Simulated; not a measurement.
# Pd2O4, a composed functional: a self-consistent calculation at fixed positions

Program: an electronic-structure code (development build), plane waves with its own PAW datasets. The cell is a known structure type with other elements put in, at an estimated volume. It was generated, and needn't be a real material.

## Input

Lengths are in Å, energies in eV and positions fractional. Keys for the starting density, mixing and convergence are left out.

```yaml
crystal:
  lattice:
    - [4.128066, 0.0, 0.0]
    - [0.0, 4.081927, 0.0]
    - [0.0, 0.0, 2.723519]
  atoms:
    - { symbol: Pd, position: [0.0, 0.0, 0.0] }
    - { symbol: Pd, position: [0.5, 0.5, 0.5] }
    - { symbol: O, position: [0.304, 0.292, 0.0] }
    - { symbol: O, position: [0.696, 0.708, 0.0] }
    - { symbol: O, position: [0.804, 0.208, 0.5] }
    - { symbol: O, position: [0.196, 0.792, 0.5] }
kpoints:
  mp_grid: { grid: [4, 5, 7], shift: [0.0, 0.0, 0.5] }
magnetization:
  spin_polarized: false
scf:
  occupations: { method: gaussian, width: 0.2754 }
  lower_state_search: "off"
hamiltonian:
  pseudopotentials: { kind: paw }
  xc: { exchange: r2scan, correlation: pbe }
basis:
  ecutwfc: 500
```

## Result

- Free energy: -16230.7230 eV per cell, -2705.1205 eV per atom (its zero depends on the PAW datasets)
- Energy extrapolated to zero smearing: -16230.7222 eV per cell
- Valence electrons: 60
- k-points at the start of the run: 36
- Spin: not polarised

Electrons near each atom are the smooth valence density's integral over a sphere (radii in Å: Pd 1.40, O 0.95). The spheres may overlap, only waves up to 11 Å⁻¹ are summed, and the values aren't ionic charges.

| Atom | Electrons |
|---|---|
| Pd 1 | 20.40 |
| Pd 2 | 20.40 |
| O 3 | 6.21 |
| O 4 | 6.21 |
| O 5 | 6.21 |
| O 6 | 6.21 |

Long-wave Fourier components of the smooth valence density, as the integral over the cell of the density times exp(-iG·r), in electrons:

| h k l | d, Å | Re | Im |
|---|---|---|---|
| 1 1 0 | 2.902 | 23.5 | 0.00 |
| 1 -1 0 | 2.902 | 23.5 | 0.00 |
| 1 0 1 | 2.273 | 12.7 | 0.00 |
| 1 0 -1 | 2.273 | 12.7 | 0.00 |
| 0 1 1 | 2.265 | 13.7 | 0.00 |
| 0 1 -1 | 2.265 | 13.7 | 0.00 |
| 2 0 0 | 2.064 | 5.58 | 0.00 |
| 0 2 0 | 2.041 | 4.38 | 0.00 |
| 1 1 1 | 1.986 | -11.2 | 0.00 |
| 1 1 -1 | 1.986 | -11.2 | 0.00 |
| 1 -1 1 | 1.986 | 11.2 | 0.00 |
| 1 -1 -1 | 1.986 | 11.2 | 0.00 |
| 2 1 0 | 1.842 | 6.69 | 0.00 |
| 2 -1 0 | 1.842 | -6.69 | 0.00 |

This state isn't known to be the ground state.
